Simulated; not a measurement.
# Cl8SbI3, PBE: a self-consistent calculation at fixed positions

Program: an electronic-structure code (development build), plane waves with its own PAW datasets. The cell is strained, with displaced atoms. It was generated, and needn't be a real material.

## Input

Lengths are in Å, energies in eV and positions fractional. Keys for the starting density, mixing and convergence are left out.

```yaml
crystal:
  lattice:
    - [6.914189, -0.026092, 0.077024]
    - [0.989852, 6.746289, -0.097117]
    - [1.032018, -0.045864, 7.632133]
  atoms:
    - { symbol: Cl, position: [0.504076, 0.229785, 0.927623] }
    - { symbol: Cl, position: [0.503778, 0.756087, 0.076271] }
    - { symbol: Cl, position: [0.868805, 0.199523, 0.474015] }
    - { symbol: Cl, position: [0.153293, 0.759578, 0.497687] }
    - { symbol: Cl, position: [0.745158, 0.698021, 0.424938] }
    - { symbol: Cl, position: [0.291785, 0.325719, 0.590165] }
    - { symbol: Sb, position: [0.014391, 0.489767, 0.483597] }
    - { symbol: I, position: [0.997302, 0.028452, 0.002197] }
    - { symbol: I, position: [0.665315, 0.214937, 0.169625] }
    - { symbol: I, position: [0.355847, 0.769444, 0.805663] }
    - { symbol: Cl, position: [0.118583, 0.478974, 0.202965] }
    - { symbol: Cl, position: [0.915999, 0.552482, 0.797649] }
kpoints:
  mp_grid: { grid: [3, 3, 3], shift: [0.5, 0.0, 0.5] }
magnetization:
  spin_polarized: false
scf:
  occupations: { method: fermi_dirac }
  lower_state_search: "off"
hamiltonian:
  pseudopotentials: { kind: paw }
  xc: pbe
basis:
  ecutwfc: 420
```

## Result

- Free energy: -37661.8171 eV per cell, -3138.4848 eV per atom (its zero depends on the PAW datasets)
- Energy extrapolated to zero smearing: -37661.8167 eV per cell
- Valence electrons: 122
- k-points at the start of the run: 14
- Spin: not polarised

Electrons near each atom are the smooth valence density's integral over a sphere (radii in Å: Cl 1.28, Sb 1.40, I 1.40). The spheres may overlap, only waves up to 11 Å⁻¹ are summed, and the values aren't ionic charges.

| Atom | Electrons |
|---|---|
| Cl 1 | 6.20 |
| Cl 2 | 6.12 |
| Cl 3 | 6.23 |
| Cl 4 | 6.35 |
| Cl 5 | 6.29 |
| Cl 6 | 6.26 |
| Sb 7 | 13.66 |
| I 8 | 15.06 |
| I 9 | 15.06 |
| I 10 | 14.93 |
| Cl 11 | 6.35 |
| Cl 12 | 6.22 |

Long-wave Fourier components of the smooth valence density, as its integral over the cell times exp(-iG·r), in electrons:

| h k l | d, Å | Re | Im |
|---|---|---|---|
| 0 0 1 | 7.619 | 6.35 | -1.22 |
| 1 0 0 | 6.771 | 14.7 | -0.89 |
| 0 1 0 | 6.749 | -6.49 | -1.24 |
| 1 0 1 | 5.475 | 3.13 | -0.38 |
| 1 1 0 | 5.163 | 11.0 | 2.10 |
| 0 1 -1 | 5.107 | 44.6 | -3.57 |
| 0 1 1 | 4.999 | 8.89 | -4.45 |
| 1 0 -1 | 4.729 | -35.5 | 7.00 |
| 1 1 1 | 4.477 | 39.4 | -2.92 |
| 1 -1 0 | 4.471 | -25.6 | 7.99 |
| 1 1 -1 | 4.097 | 13.6 | -2.22 |
| 1 -1 1 | 4.058 | 10.3 | 2.15 |
| 0 0 2 | 3.809 | 17.7 | 0.43 |
| 1 -1 -1 | 3.682 | 7.29 | -1.19 |

This state isn't known to be the ground state.
